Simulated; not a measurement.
# Sn2As4Zn2, a composed functional: a self-consistent calculation at fixed positions

Program: an electronic-structure code (development build), plane waves with its own PAW datasets. The cell is a slab in vacuum. It was generated, and needn't be a real material.

## Input

Lengths are in Å, energies in eV and positions fractional. Keys for the starting density, mixing and convergence are left out.

```yaml
crystal:
  lattice:
    - [7.144656, 0.0, 0.0]
    - [2.370783, -5.357376, 0.0]
    - [0.0, 0.0, 17.470062]
  atoms:
    - { symbol: Sn, position: [0.997674, 0.469413, 0.020537] }
    - { symbol: Sn, position: [0.832681, 0.600771, 0.23262] }
    - { symbol: As, position: [0.150445, 0.129753, 0.266106] }
    - { symbol: As, position: [0.314609, 0.034297, 0.05262] }
    - { symbol: As, position: [0.942624, 0.818321, 0.132836] }
    - { symbol: As, position: [0.541597, 0.483895, 0.203197] }
    - { symbol: Zn, position: [0.174653, 0.921125, 0.1715] }
    - { symbol: Zn, position: [0.659111, 0.153641, 0.095444] }
kpoints:
  mp_grid: { grid: [3, 4, 1], shift: [0.0, 0.5, 0.0] }
magnetization:
  spin_polarized: false
scf:
  occupations: { method: fermi_dirac }
  lower_state_search: "off"
hamiltonian:
  pseudopotentials: { kind: paw }
  xc: { exchange: r2scan, correlation: pbe }
basis:
  ecutwfc: 500
```

## Result

- Free energy: -38176.1067 eV per cell, -4772.0133 eV per atom (its zero depends on the PAW datasets)
- Energy extrapolated to zero smearing: -38176.0186 eV per cell
- Valence electrons: 112
- k-points at the start of the run: 6
- Spin: not polarised

Electrons near each atom are the smooth valence density's integral over a sphere (radii in Å: Sn 1.40, As 1.40, Zn 1.40). The spheres may overlap, only waves up to 11 Å⁻¹ are summed, and the values aren't ionic charges.

| Atom | Electrons |
|---|---|
| Sn 1 | 12.02 |
| Sn 2 | 12.23 |
| As 3 | 14.10 |
| As 4 | 13.85 |
| As 5 | 14.53 |
| As 6 | 13.92 |
| Zn 7 | 12.08 |
| Zn 8 | 11.10 |

Long-wave Fourier components of the smooth valence density, as its integral over the cell times exp(-iG·r), in electrons:

| h k l | d, Å | Re | Im |
|---|---|---|---|
| 0 0 1 | 17.470 | 57.1 | -77.2 |
| 0 0 2 | 8.735 | -18.2 | -54.0 |
| 1 0 0 | 6.534 | 19.3 | -5.24 |
| 1 0 1 | 6.120 | 7.56 | -13.6 |
| 1 0 -1 | 6.120 | 9.93 | 9.23 |
| 0 0 3 | 5.823 | -15.8 | -0.73 |
| 0 1 0 | 5.357 | 8.97 | -0.84 |
| 1 1 0 | 5.334 | -5.19 | -15.8 |
| 1 0 2 | 5.232 | 2.28 | -6.76 |
| 1 0 -2 | 5.232 | -5.29 | -0.18 |
| 0 1 1 | 5.122 | 11.2 | -5.67 |
| 0 1 -1 | 5.122 | 5.27 | 5.37 |
| 1 1 1 | 5.102 | -20.2 | -4.58 |
| 1 1 -1 | 5.102 | 5.68 | 7.81 |

This state isn't known to be the ground state.
